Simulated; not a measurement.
# Y4Sb4Ni4, a composed functional: a self-consistent calculation at fixed positions

Program: an electronic-structure code (development build), plane waves with its own PAW datasets. The cell is strained, with displaced atoms. It was generated, and needn't be a real material.

## Input

Lengths are in Å, energies in eV and positions fractional. Keys for the starting density, mixing and convergence are left out.

```yaml
crystal:
  lattice:
    - [-3.159756, 3.169477, 6.317364]
    - [3.169676, -3.158075, 6.316623]
    - [3.158217, 3.157277, 0.005331]
  atoms:
    - { symbol: "Y", position: [0.292619, 0.242633, 0.990042] }
    - { symbol: "Y", position: [0.232427, 0.776785, 0.481104] }
    - { symbol: "Y", position: [0.754717, 0.185084, 0.424262] }
    - { symbol: "Y", position: [0.765804, 0.779568, 0.039354] }
    - { symbol: Sb, position: [0.993491, 0.001048, 0.985598] }
    - { symbol: Sb, position: [0.03114, 0.493957, 0.507204] }
    - { symbol: Sb, position: [0.503061, 0.97391, 0.513385] }
    - { symbol: Sb, position: [0.551541, 0.479905, 0.952801] }
    - { symbol: Ni, position: [0.108166, 0.117182, 0.486571] }
    - { symbol: Ni, position: [0.11559, 0.628537, 0.983794] }
    - { symbol: Ni, position: [0.627341, 0.114665, 0.961312] }
    - { symbol: Ni, position: [0.632377, 0.626531, 0.4911] }
kpoints:
  mp_grid: { grid: [3, 3, 4], shift: [0.5, 0.5, 0.0] }
magnetization:
  spin_polarized: false
scf:
  occupations: { method: fermi_dirac }
  lower_state_search: "off"
hamiltonian:
  pseudopotentials: { kind: paw }
  xc: { exchange: { rpbe: 0.6, slater: 0.4 }, correlation: pbe }
basis:
  ecutwfc: 420
```

## Result

- Free energy: -64028.1896 eV per cell, -5335.6825 eV per atom (its zero depends on the PAW datasets)
- Energy extrapolated to zero smearing: -64028.1541 eV per cell
- Valence electrons: 176
- k-points at the start of the run: 19
- Spin: not polarised

Electrons near each atom are the smooth valence density's integral over a sphere (radii in Å: Y 1.40, Sb 1.40, Ni 1.38). The spheres may overlap, only waves up to 11 Å⁻¹ are summed, and the values aren't ionic charges.

| Atom | Electrons |
|---|---|
| Y 1 | 8.99 |
| Y 2 | 9.06 |
| Y 3 | 9.20 |
| Y 4 | 9.18 |
| Sb 5 | 13.43 |
| Sb 6 | 13.19 |
| Sb 7 | 13.38 |
| Sb 8 | 13.19 |
| Ni 9 | 17.78 |
| Ni 10 | 17.77 |
| Ni 11 | 18.14 |
| Ni 12 | 17.67 |

Long-wave Fourier components of the smooth valence density, as the integral over the cell of the density times exp(-iG·r), in electrons:

| h k l | d, Å | Re | Im |
|---|---|---|---|
| 1 0 0 | 7.304 | 2.87 | 5.67 |
| 0 1 0 | 7.303 | 9.11 | 2.22 |
| 1 1 0 | 6.317 | 0.17 | 5.58 |
| 1 -1 0 | 4.475 | -0.03 | 0.05 |
| 0 0 1 | 4.466 | -0.29 | 3.33 |
| 0 1 1 | 3.813 | 0.00 | -5.56 |
| 1 0 1 | 3.812 | 0.21 | 0.47 |
| 2 1 0 | 3.811 | 4.10 | 7.32 |
| 1 2 0 | 3.810 | 6.76 | -2.71 |
| 1 0 -1 | 3.808 | -3.09 | 9.73 |
| 0 1 -1 | 3.807 | -2.59 | -1.44 |
| 2 0 0 | 3.652 | 16.8 | -65.0 |
| 0 2 0 | 3.651 | 19.8 | -53.5 |
| 1 1 1 | 3.651 | 8.34 | 58.1 |

This state isn't known to be the ground state. Spin polarisation was switched off, and a magnetic state may lie much lower.
